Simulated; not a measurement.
# SmPd3, r2SCAN: a self-consistent calculation at fixed positions

Program: an electronic-structure code (development build), plane waves with its own PAW datasets. The cell is strained, with displaced atoms. It was generated, and needn't be a real material.

## Input

Lengths are in Å, energies in eV and positions fractional. Keys for the starting density, mixing and convergence are left out.

```yaml
crystal:
  lattice:
    - [4.099995, 0.000122, -0.001111]
    - [0.000122, 4.100901, 0.002882]
    - [-0.001111, 0.002882, 4.101993]
  atoms:
    - { symbol: Sm, position: [0.99055, 0.999808, 6.8e-05] }
    - { symbol: Pd, position: [0.973241, 0.51202, 0.514033] }
    - { symbol: Pd, position: [0.486262, 0.04047, 0.510573] }
    - { symbol: Pd, position: [0.470338, 0.539932, 0.998155] }
kpoints:
  mp_grid: { grid: [5, 5, 5], shift: [0.0, 0.0, 0.0] }
magnetization:
  spin_polarized: true
scf:
  occupations: { method: fermi_dirac }
hamiltonian:
  pseudopotentials: { kind: paw }
  xc: r2scan
basis:
  ecutwfc: 500
```

## Result

- Free energy: -29218.1079 eV per cell, -7304.5270 eV per atom (its zero depends on the PAW datasets)
- Energy extrapolated to zero smearing: -29218.0552 eV per cell
- Valence electrons: 70
- k-points at the start of the run: 63
- Spin: collinear
- Total spin moment of the cell: about 5.3 μB

Electrons near each atom are the smooth valence density's integral over a sphere (radii in Å: Sm 1.40, Pd 1.40). The spheres may overlap, only waves up to 11 Å⁻¹ are summed, and the values aren't ionic charges. The spin moments are the program's own, from other spheres that don't overlap.

| Atom | Electrons | Spin moment, μB |
|---|---|---|
| Sm 1 | 13.90 | 5.22 |
| Pd 2 | 17.40 | -0.05 |
| Pd 3 | 17.40 | -0.05 |
| Pd 4 | 17.41 | -0.06 |

Long-wave Fourier components of the smooth valence density, as its integral over the cell times exp(-iG·r), in electrons:

| h k l | d, Å | Re | Im |
|---|---|---|---|
| 0 0 1 | 4.102 | -3.01 | 2.36 |
| 0 1 0 | 4.101 | -3.06 | 1.06 |
| 1 0 0 | 4.100 | -3.01 | -0.83 |
| 0 1 1 | 2.902 | -2.23 | 4.45 |
| 1 0 -1 | 2.901 | -2.59 | -2.64 |
| 1 1 0 | 2.900 | -2.83 | 0.62 |
| 1 -1 0 | 2.899 | -3.09 | -1.23 |
| 1 0 1 | 2.899 | -2.74 | -2.43 |
| 0 1 -1 | 2.898 | -2.39 | 5.24 |
| 1 -1 -1 | 2.369 | 32.4 | 10.9 |
| 1 1 1 | 2.368 | 34.2 | -2.22 |
| 1 1 -1 | 2.367 | 34.2 | 0.43 |
| 1 -1 1 | 2.366 | 33.0 | 8.35 |
| 0 0 2 | 2.051 | 28.2 | -2.20 |

This state isn't known to be the ground state. An open f shell has many self-consistent states, and a run often ends in a higher one.
